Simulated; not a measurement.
# CoSe4GeCu2, PBE with spin-orbit coupling: a self-consistent calculation at fixed positions

Program: an electronic-structure code (development build), plane waves with its own PAW datasets. The cell is a known structure type with other elements put in, at an estimated volume. It was generated, and needn't be a real material.

## Input

Lengths are in Å, energies in eV and positions fractional. Keys for the starting density, mixing and convergence are left out.

```yaml
crystal:
  lattice:
    - [0.0, 5.531083, 0.0]
    - [5.531083, 0.0, 0.0]
    - [2.765541, 2.765541, -5.521031]
  atoms:
    - { symbol: Co, position: [0.0, 0.0, 0.0] }
    - { symbol: Se, position: [0.3702, 0.3702, 0.7384] }
    - { symbol: Se, position: [0.6298, 0.1086, 0.2616] }
    - { symbol: Se, position: [0.8914, 0.8914, 0.7384] }
    - { symbol: Se, position: [0.1086, 0.6298, 0.2616] }
    - { symbol: Ge, position: [0.5, 0.5, 0.0] }
    - { symbol: Cu, position: [0.75, 0.25, 0.5] }
    - { symbol: Cu, position: [0.25, 0.75, 0.5] }
kpoints:
  mp_grid: { grid: [4, 4, 3], shift: [0.5, 0.5, 0.0] }
magnetization:
  noncollinear: true
  spin_orbit: true
scf:
  occupations: { method: gaussian, width: 0.0546 }
hamiltonian:
  pseudopotentials: { kind: paw_fr }
  xc: pbe
basis:
  ecutwfc: 420
```

## Result

- Free energy: -44550.6784 eV per cell, -5568.8348 eV per atom (its zero depends on the PAW datasets)
- Energy extrapolated to zero smearing: -44550.6714 eV per cell
- Valence electrons: 133
- k-points at the start of the run: 16
- Spin: spinor wavefunctions, with every site's spin moment under 0.01 μB

Electrons near each atom are the smooth valence density's integral over a sphere (radii in Å: Co 1.39, Se 1.40, Ge 1.40, Cu 1.40). The spheres may overlap, only waves up to 11 Å⁻¹ are summed, and the values aren't ionic charges.

| Atom | Electrons |
|---|---|
| Co 1 | 16.65 |
| Se 2 | 15.14 |
| Se 3 | 15.14 |
| Se 4 | 15.14 |
| Se 5 | 15.14 |
| Ge 6 | 12.86 |
| Cu 7 | 18.74 |
| Cu 8 | 18.74 |

Long-wave Fourier components of the smooth valence density, as its integral over the cell times exp(-iG·r), in electrons:

| h k l | d, Å | Re | Im |
|---|---|---|---|
| 0 0 1 | 5.521 | -11.3 | 0.00 |
| 0 1 0 | 4.945 | 5.70 | 0.00 |
| 0 1 1 | 4.945 | 5.70 | 0.00 |
| 1 0 0 | 4.945 | 5.70 | 0.00 |
| 1 0 1 | 4.945 | 5.70 | 0.00 |
| 1 -1 0 | 3.911 | -7.02 | 0.00 |
| 1 1 1 | 3.911 | -7.02 | 0.00 |
| 1 1 0 | 3.191 | 52.8 | 44.8 |
| 1 1 2 | 3.191 | 52.8 | -44.8 |
| 1 -1 1 | 3.191 | 52.8 | 44.8 |
| 1 -1 -1 | 3.191 | 52.8 | -44.8 |
| 0 1 -1 | 3.064 | 0.78 | 0.00 |
| 1 0 -1 | 3.064 | 0.78 | 0.00 |
| 0 1 2 | 3.064 | 0.77 | 0.00 |

A later search on this cell and these settings reached a state 51 meV per atom lower, so the state above isn't the ground state.
